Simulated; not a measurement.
# MnSiCo2S4, LDA with spin-orbit coupling: a self-consistent calculation at fixed positions

Program: an electronic-structure code (development build), plane waves with its own PAW datasets. The cell is a known structure type with other elements put in, at an estimated volume. It was generated, and needn't be a real material.

## Input

Lengths are in Å, energies in eV and positions fractional. Keys for the starting density, mixing and convergence are left out.

```yaml
crystal:
  lattice:
    - [0.0, 5.27882085, 0.0]
    - [5.27882085, 0.0, 0.0]
    - [2.63941093, 2.63941093, -5.17212958]
  atoms:
    - { symbol: Mn, position: [0.0, 0.0, 0.0], spin: 4.5, spin_axis: [0.4138, 0.4138, -0.81088] }
    - { symbol: Si, position: [0.5, 0.5, 0.0] }
    - { symbol: Co, position: [0.75, 0.25, 0.5], spin: -3, spin_axis: [0.4138, 0.4138, -0.81088] }
    - { symbol: Co, position: [0.25, 0.75, 0.5], spin: 3, spin_axis: [0.4138, 0.4138, -0.81088] }
    - { symbol: S, position: [0.3931, 0.3931, 0.7534] }
    - { symbol: S, position: [0.6069, 0.1465, 0.2466] }
    - { symbol: S, position: [0.8535, 0.8535, 0.7534] }
    - { symbol: S, position: [0.1465, 0.6069, 0.2466] }
kpoints:
  mp_grid: { grid: [4, 4, 4], shift: [0.0, 0.0, 0.5] }
magnetization:
  noncollinear: true
  spin_orbit: true
scf:
  occupations: { method: fermi_dirac }
hamiltonian:
  pseudopotentials: { kind: paw_fr }
  xc: lda
basis:
  ecutwfc: 420
```

## Result

- Free energy: -18056.4396 eV per cell, -2257.0550 eV per atom (its zero depends on the PAW datasets)
- Energy extrapolated to zero smearing: -18056.3475 eV per cell
- Valence electrons: 77
- k-points at the start of the run: 64
- Spin: spinor wavefunctions
- Total spin moment of the cell: about (0.0, 0.0, -0.9) μB

Electrons near each atom are the smooth valence density's integral over a sphere (radii in Å: Mn 1.40, Si 1.40, Co 1.39, S 1.32). The spheres may overlap, only waves up to 11 Å⁻¹ are summed, and the values aren't ionic charges. The spin moments are the program's own, under a smooth weight round each atom that overlaps its neighbours', so an atom can show some of a neighbour's spin and they needn't add up to the total.

| Atom | Electrons | Spin moment (x, y, z), μB |
|---|---|---|
| Mn 1 | 14.33 | 0.05, 0.04, -3.55 |
| Si 2 | 4.10 | 0.00, 0.00, -0.01 |
| Co 3 | 16.74 | -0.02, -0.01, 1.42 |
| Co 4 | 16.74 | -0.02, -0.01, 1.42 |
| S 5 | 5.56 | 0.00, 0.00, 0.03 |
| S 6 | 5.56 | 0.00, 0.00, 0.03 |
| S 7 | 5.56 | 0.00, 0.00, 0.03 |
| S 8 | 5.56 | 0.00, 0.00, 0.03 |

Long-wave Fourier components of the smooth valence density, as its integral over the cell times exp(-iG·r), in electrons:

| h k l | d, Å | Re | Im |
|---|---|---|---|
| 0 0 1 | 5.172 | -14.5 | 0.00 |
| 0 1 1 | 4.702 | 8.82 | 0.00 |
| 1 0 1 | 4.702 | 8.82 | 0.00 |
| 0 1 0 | 4.702 | 8.82 | 0.00 |
| 1 0 0 | 4.702 | 8.82 | 0.00 |
| 1 -1 0 | 3.733 | -14.3 | 0.00 |
| 1 1 1 | 3.733 | -14.3 | 0.00 |
| 1 1 2 | 3.027 | 36.7 | -10.4 |
| 1 -1 1 | 3.027 | 36.7 | 10.4 |
| 1 -1 -1 | 3.027 | 36.7 | -10.4 |
| 1 1 0 | 3.027 | 36.7 | 10.4 |
| 0 1 2 | 2.887 | 10.1 | 0.00 |
| 1 0 2 | 2.887 | 10.1 | 0.00 |
| 0 1 -1 | 2.887 | 10.1 | 0.00 |

This state isn't known to be the ground state.
